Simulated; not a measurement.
# LiMn2Bi2, r2SCANh: a self-consistent calculation at fixed positions

Program: an electronic-structure code (development build), plane waves with its own PAW datasets. The cell is a known structure type with other elements put in, at an estimated volume. It was generated, and needn't be a real material.

## Input

Lengths are in Å, energies in eV and positions fractional. Keys for the starting density, mixing and convergence are left out.

```yaml
crystal:
  lattice:
    - [4.449791, 0.0, 0.0]
    - [-2.224896, 3.853635, 0.0]
    - [0.0, 0.0, 7.320212]
  atoms:
    - { symbol: Li, position: [0.0, 0.0, 0.0] }
    - { symbol: Mn, position: [0.3333, 0.6667, 0.62] }
    - { symbol: Mn, position: [0.6667, 0.3333, 0.38] }
    - { symbol: Bi, position: [0.3333, 0.6667, 0.26] }
    - { symbol: Bi, position: [0.6667, 0.3333, 0.74] }
kpoints:
  mp_grid: { grid: [3, 3, 2], shift: [0, 0, 0] }
magnetization:
  spin_polarized: false
scf:
  occupations: { method: fermi_dirac, width: 0.0665 }
hamiltonian:
  pseudopotentials: { kind: paw }
  xc: r2scanh
basis:
  ecutwfc: 500
```

## Result

The hybrid ran on the mesh above. Its free energy and density were then corrected to a 5×5×3 mesh, by adding the change that an r2SCAN run showed between the two meshes.

- Free energy: -32825.4564 eV per cell, -6565.0913 eV per atom (its zero depends on the PAW datasets)
- Valence electrons: 63
- k-points at the start of the run: 8
- Spin: not polarised

Electrons near each atom are the smooth valence density's integral over a sphere (radii in Å: Li 1.40, Mn 1.40, Bi 1.40). The spheres may overlap, only waves up to 11 Å⁻¹ are summed, and the values aren't ionic charges.

| Atom | Electrons |
|---|---|
| Li 1 | 2.33 |
| Mn 2 | 14.27 |
| Mn 3 | 14.27 |
| Bi 4 | 13.02 |
| Bi 5 | 13.02 |

Long-wave Fourier components of the smooth valence density, as its integral over the cell times exp(-iG·r), in electrons:

| h k l | d, Å | Re | Im |
|---|---|---|---|
| 0 0 1 | 7.320 | -19.5 | 0.00 |
| 0 1 0 | 3.854 | -19.8 | 0.00 |
| 1 0 0 | 3.854 | -19.8 | 0.00 |
| 1 -1 0 | 3.854 | -19.8 | 0.00 |
| 0 0 2 | 3.660 | -15.5 | 0.00 |
| 0 1 1 | 3.410 | 12.8 | 0.00 |
| 0 1 -1 | 3.410 | 8.29 | 0.00 |
| 1 0 1 | 3.410 | 8.29 | 0.00 |
| 1 0 -1 | 3.410 | 12.8 | 0.00 |
| 1 -1 1 | 3.410 | 12.9 | 0.00 |
| 1 -1 -1 | 3.410 | 8.33 | 0.00 |
| 0 1 2 | 2.654 | 22.8 | 0.00 |
| 0 1 -2 | 2.654 | -7.15 | 0.00 |
| 1 0 2 | 2.654 | -7.15 | 0.00 |

This state isn't known to be the ground state.
